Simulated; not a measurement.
# Rh2YW2, revPBE with spin-orbit coupling: a self-consistent calculation at fixed positions

Program: an electronic-structure code (development build), plane waves with its own PAW datasets. The cell is a known structure type with other elements put in, at an estimated volume. It was generated, and needn't be a real material.

## Input

Lengths are in Å, energies in eV and positions fractional. Keys for the starting density, mixing and convergence are left out.

```yaml
crystal:
  lattice:
    - [0.0, 4.06207358, 0.0]
    - [4.06207358, 0.0, 0.0]
    - [2.03103679, 2.03103679, -4.99807727]
  atoms:
    - { symbol: Rh, position: [0.75, 0.25, 0.5], spin: 1, spin_axis: [0.35233, 0.35233, -0.86702] }
    - { symbol: Rh, position: [0.25, 0.75, 0.5], spin: 1, spin_axis: [0.35233, 0.35233, -0.86702] }
    - { symbol: "Y", position: [0.0, 0.0, 0.0] }
    - { symbol: W, position: [0.375, 0.375, 0.25], spin: 1, spin_axis: [0.35233, 0.35233, -0.86702] }
    - { symbol: W, position: [0.625, 0.625, 0.75], spin: 1, spin_axis: [0.35233, 0.35233, -0.86702] }
kpoints:
  mp_grid: { grid: [5, 5, 4], shift: [0.0, 0.0, 0.5] }
magnetization:
  noncollinear: true
  spin_orbit: true
scf:
  occupations: { method: gaussian, width: 0.1824 }
hamiltonian:
  pseudopotentials: { kind: paw_fr }
  xc: revpbe
basis:
  ecutwfc: 420
```

## Result

- Free energy: -37508.7777 eV per cell, -7501.7555 eV per atom (its zero depends on the PAW datasets)
- Energy extrapolated to zero smearing: -37508.7425 eV per cell
- Valence electrons: 73
- k-points at the start of the run: 30
- Spin: spinor wavefunctions, with every site's spin moment under 0.01 μB

Electrons near each atom are the smooth valence density's integral over a sphere (radii in Å: Rh 1.40, Y 1.40, W 1.40). The spheres may overlap, only waves up to 11 Å⁻¹ are summed, and the values aren't ionic charges.

| Atom | Electrons |
|---|---|
| Rh 1 | 17.02 |
| Rh 2 | 17.02 |
| Y 3 | 9.00 |
| W 4 | 13.11 |
| W 5 | 13.11 |

Long-wave Fourier components of the smooth valence density, as its integral over the cell times exp(-iG·r), in electrons:

| h k l | d, Å | Re | Im |
|---|---|---|---|
| 0 0 1 | 4.998 | -20.2 | 0.00 |
| 0 1 0 | 3.763 | -6.37 | 0.00 |
| 0 1 1 | 3.763 | -6.37 | 0.00 |
| 1 0 0 | 3.763 | -6.37 | 0.00 |
| 1 0 1 | 3.763 | -6.37 | 0.00 |
| 1 1 1 | 2.872 | -1.68 | 0.00 |
| 1 -1 0 | 2.872 | -1.68 | 0.00 |
| 0 1 2 | 2.576 | 12.8 | 0.00 |
| 0 1 -1 | 2.576 | 12.8 | 0.00 |
| 1 0 2 | 2.576 | 12.8 | 0.00 |
| 1 0 -1 | 2.576 | 12.8 | 0.00 |
| 0 0 2 | 2.499 | 10.7 | 0.00 |
| 1 1 0 | 2.490 | 21.9 | 0.00 |
| 1 1 2 | 2.490 | 21.9 | 0.00 |

This state isn't known to be the ground state.
